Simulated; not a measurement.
# Fe2Cl2O2, PBE +U: a self-consistent calculation at fixed positions

Program: an electronic-structure code (development build), plane waves with its own PAW datasets. The cell matches entry 2106381 of the Crystallography Open Database, at 0.979 times its volume per atom.

## Input

Lengths are in Å, energies in eV and positions fractional. Keys for the starting density, mixing and convergence are left out.

```yaml
crystal:
  lattice:
    - [3.75297417, 0.0, 0.0]
    - [0.0, 7.86039589, 0.0]
    - [0.0, 0.0, 3.27839172]
  atoms:
    - { symbol: Fe, position: [0.25, 0.11568, 0.75], spin: 4.0 }
    - { symbol: Fe, position: [0.75, 0.88432, 0.25], spin: -4.0 }
    - { symbol: Cl, position: [0.25, 0.33003, 0.25] }
    - { symbol: Cl, position: [0.75, 0.66997, 0.75] }
    - { symbol: O, position: [0.25, 0.95168, 0.25] }
    - { symbol: O, position: [0.75, 0.04832, 0.75] }
kpoints:
  mp_grid: { grid: [5, 3, 6], shift: [0.0, 0.0, 0.0] }
magnetization:
  spin_polarized: true
scf:
  occupations: { method: fermi_dirac }
hamiltonian:
  pseudopotentials: { kind: paw }
  xc: pbe
  hubbard:
    projectors: all-electron-ortho-atomic
    sites: [{ species: Fe, l: d, u_eff: 2.76 }]
basis:
  ecutwfc: 420
```

## Result

- Free energy: -12253.3551 eV per cell, -2042.2258 eV per atom (its zero depends on the PAW datasets)
- Energy extrapolated to zero smearing: -12253.3530 eV per cell
- Valence electrons: 58
- k-points at the start of the run: 24
- Spin: collinear
- Total spin moment of the cell: about 0.0 μB

Electrons near each atom are the smooth valence density's integral over a sphere (radii in Å: Fe 1.40, Cl 1.28, O 0.95). The spheres may overlap, only waves up to 11 Å⁻¹ are summed, and the values aren't ionic charges. The spin moments are the program's own, from other spheres that don't overlap.

| Atom | Electrons | Spin moment, μB |
|---|---|---|
| Fe 1 | 15.71 | 3.76 |
| Fe 2 | 15.71 | -3.76 |
| Cl 3 | 6.26 | 0.19 |
| Cl 4 | 6.26 | -0.19 |
| O 5 | 5.75 | -0.02 |
| O 6 | 5.75 | 0.02 |

Long-wave Fourier components of the smooth valence density, as its integral over the cell times exp(-iG·r), in electrons:

| h k l | d, Å | Re | Im |
|---|---|---|---|
| 0 1 0 | 7.860 | 27.2 | 0.00 |
| 0 2 0 | 3.930 | 6.24 | 0.00 |
| 1 1 0 | 3.387 | -20.0 | 0.00 |
| 1 -1 0 | 3.387 | 20.0 | 0.00 |
| 0 1 1 | 3.026 | 11.3 | 0.00 |
| 0 1 -1 | 3.026 | -11.3 | 0.00 |
| 1 2 0 | 2.714 | -11.2 | 0.00 |
| 1 -2 0 | 2.714 | 11.2 | 0.00 |
| 0 3 0 | 2.620 | -1.20 | 0.00 |
| 0 2 1 | 2.518 | 28.8 | 0.00 |
| 0 2 -1 | 2.518 | -28.8 | 0.00 |
| 1 0 1 | 2.469 | 7.07 | 0.00 |
| 1 0 -1 | 2.469 | -7.07 | 0.00 |
| 1 1 1 | 2.356 | 9.36 | 0.00 |

This state isn't known to be the ground state.
